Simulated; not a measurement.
# Au2SiF8Li2S2O6, r2SCAN: a self-consistent calculation at fixed positions

Program: an electronic-structure code (development build), plane waves with its own PAW datasets. The cell is a stack of two films. It was generated, and needn't be a real material.

## Input

Lengths are in Å, energies in eV and positions fractional. Keys for the starting density, mixing and convergence are left out.

```yaml
crystal:
  lattice:
    - [5.301877, -0.017948, -0.014303]
    - [0.298275, 5.675537, 0.022967]
    - [-0.028775, 0.043822, 10.869076]
  atoms:
    - { symbol: Au, position: [0.44472, 0.458673, 0.059554] }
    - { symbol: Au, position: [0.788637, 0.963859, 0.223522] }
    - { symbol: Si, position: [0.105931, 0.466932, 0.383793] }
    - { symbol: F, position: [0.90242, 0.458732, 0.247289] }
    - { symbol: F, position: [0.910891, 0.671135, 0.447167] }
    - { symbol: F, position: [0.901173, 0.254119, 0.450922] }
    - { symbol: F, position: [0.305712, 0.958424, 0.033013] }
    - { symbol: F, position: [0.313051, 0.67485, 0.315301] }
    - { symbol: F, position: [0.301685, 0.25261, 0.315736] }
    - { symbol: Li, position: [0.456085, 0.663427, 0.687153] }
    - { symbol: Li, position: [0.064934, 0.054606, 0.691712] }
    - { symbol: S, position: [0.555046, 0.145905, 0.562567] }
    - { symbol: S, position: [0.968914, 0.575424, 0.813867] }
    - { symbol: O, position: [0.799779, 0.073404, 0.585805] }
    - { symbol: O, position: [0.047089, 0.328347, 0.795594] }
    - { symbol: O, position: [0.722033, 0.647918, 0.787281] }
    - { symbol: O, position: [0.473826, 0.388395, 0.584591] }
    - { symbol: F, position: [0.528934, 0.135886, 0.87895] }
    - { symbol: F, position: [0.986434, 0.587625, 0.958056] }
    - { symbol: O, position: [0.393621, 0.979885, 0.608461] }
    - { symbol: O, position: [0.133938, 0.73378, 0.770801] }
kpoints:
  mp_grid: { grid: [4, 3, 2], shift: [0.5, 0.0, 0.0] }
magnetization:
  spin_polarized: false
scf:
  occupations: { method: fermi_dirac }
  lower_state_search: "off"
hamiltonian:
  pseudopotentials: { kind: paw }
  xc: r2scan
basis:
  ecutwfc: 500
```

## Result

- Free energy: -39067.6183 eV per cell, -1860.3628 eV per atom (its zero depends on the PAW datasets)
- Energy extrapolated to zero smearing: -39067.5087 eV per cell
- Valence electrons: 152
- k-points at the start of the run: 12
- Spin: not polarised

Electrons near each atom are the smooth valence density's integral over a sphere (radii in Å: Au 1.40, Si 1.40, F 0.96, Li 1.40, S 1.32, O 0.95). The spheres may overlap, only waves up to 11 Å⁻¹ are summed, and the values aren't ionic charges.

| Atom | Electrons |
|---|---|
| Au 1 | 17.35 |
| Au 2 | 17.35 |
| Si 3 | 5.54 |
| F 4 | 6.72 |
| F 5 | 6.77 |
| F 6 | 6.78 |
| F 7 | 6.49 |
| F 8 | 6.71 |
| F 9 | 6.74 |
| Li 10 | 3.79 |
| Li 11 | 3.61 |
| S 12 | 9.96 |
| S 13 | 10.98 |
| O 14 | 6.13 |
| O 15 | 5.97 |
| O 16 | 6.12 |
| O 17 | 5.95 |
| F 18 | 6.50 |
| F 19 | 6.84 |
| O 20 | 6.06 |
| O 21 | 6.16 |

Long-wave Fourier components of the smooth valence density, as its integral over the cell times exp(-iG·r), in electrons:

| h k l | d, Å | Re | Im |
|---|---|---|---|
| 0 0 1 | 10.869 | 1.57 | -6.33 |
| 0 1 0 | 5.676 | -10.2 | -4.62 |
| 0 0 2 | 5.434 | -8.20 | -0.67 |
| 1 0 0 | 5.295 | -0.11 | 4.34 |
| 0 1 1 | 5.048 | -13.9 | 6.02 |
| 0 1 -1 | 5.015 | -10.3 | 9.10 |
| 1 0 -1 | 4.771 | -15.0 | -8.18 |
| 1 0 1 | 4.750 | -4.72 | -10.2 |
| 1 1 0 | 3.971 | -5.49 | 21.7 |
| 0 1 2 | 3.942 | -10.7 | -25.1 |
| 0 1 -2 | 3.909 | -3.22 | 2.41 |
| 1 0 -2 | 3.804 | -19.0 | -32.0 |
| 1 0 2 | 3.782 | -14.7 | 15.3 |
| 1 -1 0 | 3.781 | -4.69 | -0.56 |

This state isn't known to be the ground state.
